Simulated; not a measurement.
# Fe2Li2S2, a composed functional: a self-consistent calculation at fixed positions

Program: an electronic-structure code (development build), plane waves with its own PAW datasets. The cell is a known structure type with other elements put in, at an estimated volume. It was generated, and needn't be a real material.

## Input

Lengths are in Å, energies in eV and positions fractional. Keys for the starting density, mixing and convergence are left out.

```yaml
crystal:
  lattice:
    - [2.250828, 3.898544, 0.0]
    - [-2.250828, 3.898544, 0.0]
    - [0.0, 0.0, 7.393136]
  atoms:
    - { symbol: Fe, position: [0.0, 0.0, 0.0] }
    - { symbol: Fe, position: [0.0, 0.0, 0.5] }
    - { symbol: Li, position: [0.6667, 0.6666, 0.25] }
    - { symbol: Li, position: [0.3334, 0.3333, 0.75] }
    - { symbol: S, position: [0.3333, 0.3334, 0.25] }
    - { symbol: S, position: [0.6666, 0.6667, 0.75] }
kpoints:
  mp_grid: { grid: [5, 5, 3], shift: [0.0, 0.0, 0.0] }
magnetization:
  spin_polarized: false
scf:
  occupations: { method: fermi_dirac }
  lower_state_search: "off"
hamiltonian:
  pseudopotentials: { kind: paw }
  xc: { exchange: slater, correlation: pbe }
basis:
  ecutwfc: 420
```

## Result

- Free energy: -10879.7819 eV per cell, -1813.2970 eV per atom (its zero depends on the PAW datasets)
- Energy extrapolated to zero smearing: -10879.4030 eV per cell
- Valence electrons: 50
- k-points at the start of the run: 18
- Spin: not polarised

Electrons near each atom are the smooth valence density's integral over a sphere (radii in Å: Fe 1.40, Li 1.40, S 1.32). The spheres may overlap, only waves up to 11 Å⁻¹ are summed, and the values aren't ionic charges.

| Atom | Electrons |
|---|---|
| Fe 1 | 14.77 |
| Fe 2 | 14.77 |
| Li 3 | 2.59 |
| Li 4 | 2.59 |
| S 5 | 4.95 |
| S 6 | 4.95 |

Long-wave Fourier components of the smooth valence density, as its integral over the cell times exp(-iG·r), in electrons:

| h k l | d, Å | Re | Im |
|---|---|---|---|
| 0 1 0 | 3.898 | 19.9 | 0.00 |
| 1 0 0 | 3.898 | 19.9 | 0.00 |
| 1 1 0 | 3.898 | 19.9 | 0.00 |
| 0 0 2 | 3.697 | 14.2 | 0.00 |
| 0 1 1 | 3.449 | -2.07 | 0.00 |
| 0 1 -1 | 3.449 | 2.07 | 0.00 |
| 1 0 1 | 3.449 | -2.07 | 0.00 |
| 1 0 -1 | 3.449 | 2.07 | 0.00 |
| 1 1 1 | 3.449 | 2.07 | 0.00 |
| 1 1 -1 | 3.449 | -2.07 | 0.00 |
| 0 1 2 | 2.682 | 24.9 | 0.00 |
| 0 1 -2 | 2.682 | 24.9 | 0.00 |
| 1 0 2 | 2.682 | 24.9 | 0.00 |
| 1 0 -2 | 2.682 | 24.9 | 0.00 |

This state isn't known to be the ground state.
